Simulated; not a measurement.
# Lu6MoSb2, PBE: a self-consistent calculation at fixed positions

Program: an electronic-structure code (development build), plane waves with its own PAW datasets. The cell is disordered. It was generated, and needn't be a real material.

## Input

Lengths are in Å, energies in eV and positions fractional. Keys for the starting density, mixing and convergence are left out.

```yaml
crystal:
  lattice:
    - [5.302686, 0.433075, 0.22015]
    - [-0.498215, 7.910028, 0.631089]
    - [0.516182, 1.010327, 5.791101]
  atoms:
    - { symbol: Lu, position: [0.018918, 0.546614, 0.347391] }
    - { symbol: Lu, position: [0.088155, 0.894722, 0.581677] }
    - { symbol: Lu, position: [0.452021, 0.219104, 0.323307] }
    - { symbol: Mo, position: [0.611017, 0.786981, 0.443922] }
    - { symbol: Lu, position: [0.128457, 0.044524, 0.02693] }
    - { symbol: Lu, position: [0.65809, 0.29606, 0.768151] }
    - { symbol: Lu, position: [0.14192, 0.484882, 0.852705] }
    - { symbol: Sb, position: [0.653756, 0.922638, 0.924926] }
    - { symbol: Sb, position: [0.568693, 0.592046, 0.116154] }
kpoints:
  mp_grid: { grid: [4, 3, 3], shift: [0.5, 0.0, 0.0] }
magnetization:
  spin_polarized: false
scf:
  occupations: { method: fermi_dirac }
  lower_state_search: "off"
hamiltonian:
  pseudopotentials: { kind: paw }
  xc: pbe
basis:
  ecutwfc: 420
```

## Result

- Free energy: -106316.3695 eV per cell, -11812.9299 eV per atom (its zero depends on the PAW datasets)
- Energy extrapolated to zero smearing: -106316.2087 eV per cell
- Valence electrons: 194
- k-points at the start of the run: 18
- Spin: not polarised

Electrons near each atom are the smooth valence density's integral over a sphere (radii in Å: Lu 1.40, Mo 1.40, Sb 1.40). The spheres may overlap, only waves up to 11 Å⁻¹ are summed, and the values aren't ionic charges.

| Atom | Electrons |
|---|---|
| Lu 1 | 23.01 |
| Lu 2 | 23.01 |
| Lu 3 | 22.88 |
| Mo 4 | 12.45 |
| Lu 5 | 22.93 |
| Lu 6 | 22.98 |
| Lu 7 | 22.94 |
| Sb 8 | 13.38 |
| Sb 9 | 13.33 |

Long-wave Fourier components of the smooth valence density, as its integral over the cell times exp(-iG·r), in electrons:

| h k l | d, Å | Re | Im |
|---|---|---|---|
| 0 1 0 | 7.712 | -3.30 | -6.60 |
| 0 0 1 | 5.668 | 5.45 | 2.05 |
| 1 0 0 | 5.271 | 9.16 | -12.1 |
| 0 1 1 | 5.208 | 8.10 | -9.91 |
| 1 -1 0 | 4.378 | -2.99 | -29.5 |
| 1 1 0 | 4.325 | -5.74 | 20.0 |
| 1 0 1 | 4.162 | -11.3 | 9.51 |
| 0 1 -1 | 4.116 | -4.30 | -19.3 |
| 1 1 1 | 3.950 | -5.79 | 14.5 |
| 0 2 0 | 3.856 | 23.9 | 8.03 |
| 0 2 1 | 3.622 | -11.7 | -12.5 |
| 1 0 -1 | 3.615 | 3.65 | -14.6 |
| 1 -1 -1 | 3.500 | 26.2 | 41.2 |
| 1 -1 1 | 3.431 | 3.52 | 11.2 |

This state isn't known to be the ground state.
